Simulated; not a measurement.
# Na4TlP2, a composed functional: a self-consistent calculation at fixed positions

Program: an electronic-structure code (development build), plane waves with its own PAW datasets. The cell is a known structure type with other elements put in, at an estimated volume, with no exact symmetry. It was generated, and needn't be a real material.

## Input

Lengths are in Å, energies in eV and positions fractional. Keys for the starting density, mixing and convergence are left out.

```yaml
crystal:
  lattice:
    - [5.07071921, -0.00076287, -0.00086924]
    - [-2.53601964, 4.39277987, 8.307e-05]
    - [-0.00103134, -2.92895015, 8.59209986]
  atoms:
    - { symbol: Na, position: [0.220286, 0.450113, 0.619733] }
    - { symbol: Na, position: [0.769003, 0.629613, 0.40763] }
    - { symbol: Tl, position: [0.948585, 0.004469, 0.987057] }
    - { symbol: P, position: [0.116777, 0.244431, 0.296732] }
    - { symbol: P, position: [0.879384, 0.816012, 0.753601] }
    - { symbol: Na, position: [0.359647, 0.79918, 0.232008] }
    - { symbol: Na, position: [0.567659, 0.095526, 0.788742] }
kpoints:
  mp_grid: { grid: [4, 4, 2], shift: [0.0, 0.5, 0.5] }
magnetization:
  spin_polarized: false
scf:
  occupations: { method: gaussian, width: 0.1176 }
  lower_state_search: "off"
hamiltonian:
  pseudopotentials: { kind: paw }
  xc: { exchange: r2scan, correlation: pbe }
basis:
  ecutwfc: 500
```

## Result

- Free energy: -18929.3148 eV per cell, -2704.1878 eV per atom (its zero depends on the PAW datasets)
- Energy extrapolated to zero smearing: -18929.3018 eV per cell
- Valence electrons: 59
- k-points at the start of the run: 16
- Spin: not polarised

Electrons near each atom are the smooth valence density's integral over a sphere (radii in Å: Na 1.40, Tl 1.40, P 1.39). The spheres may overlap, only waves up to 11 Å⁻¹ are summed, and the values aren't ionic charges.

| Atom | Electrons |
|---|---|
| Na 1 | 8.25 |
| Na 2 | 8.24 |
| Tl 3 | 11.67 |
| P 4 | 4.34 |
| P 5 | 5.07 |
| Na 6 | 8.27 |
| Na 7 | 8.33 |

Long-wave Fourier components of the smooth valence density, as its integral over the cell times exp(-iG·r), in electrons:

| h k l | d, Å | Re | Im |
|---|---|---|---|
| 0 0 1 | 8.592 | 0.28 | 1.98 |
| 0 1 -1 | 4.330 | 10.8 | -6.01 |
| 1 -1 0 | 4.330 | 5.36 | 7.43 |
| 1 0 0 | 4.328 | 4.26 | 0.42 |
| 0 0 2 | 4.296 | -7.37 | 4.72 |
| 0 1 0 | 4.157 | 6.64 | 5.45 |
| 1 -1 1 | 4.157 | -0.41 | 1.15 |
| 1 0 -1 | 4.157 | 8.03 | 3.42 |
| 0 1 -2 | 3.630 | -0.56 | -7.60 |
| 1 -1 -1 | 3.630 | 1.71 | 2.44 |
| 1 0 1 | 3.628 | 0.09 | 1.80 |
| 1 0 -2 | 3.343 | 29.6 | 7.34 |
| 0 1 1 | 3.343 | 28.3 | 0.70 |
| 1 -1 2 | 3.343 | 29.3 | 2.62 |

This state isn't known to be the ground state.
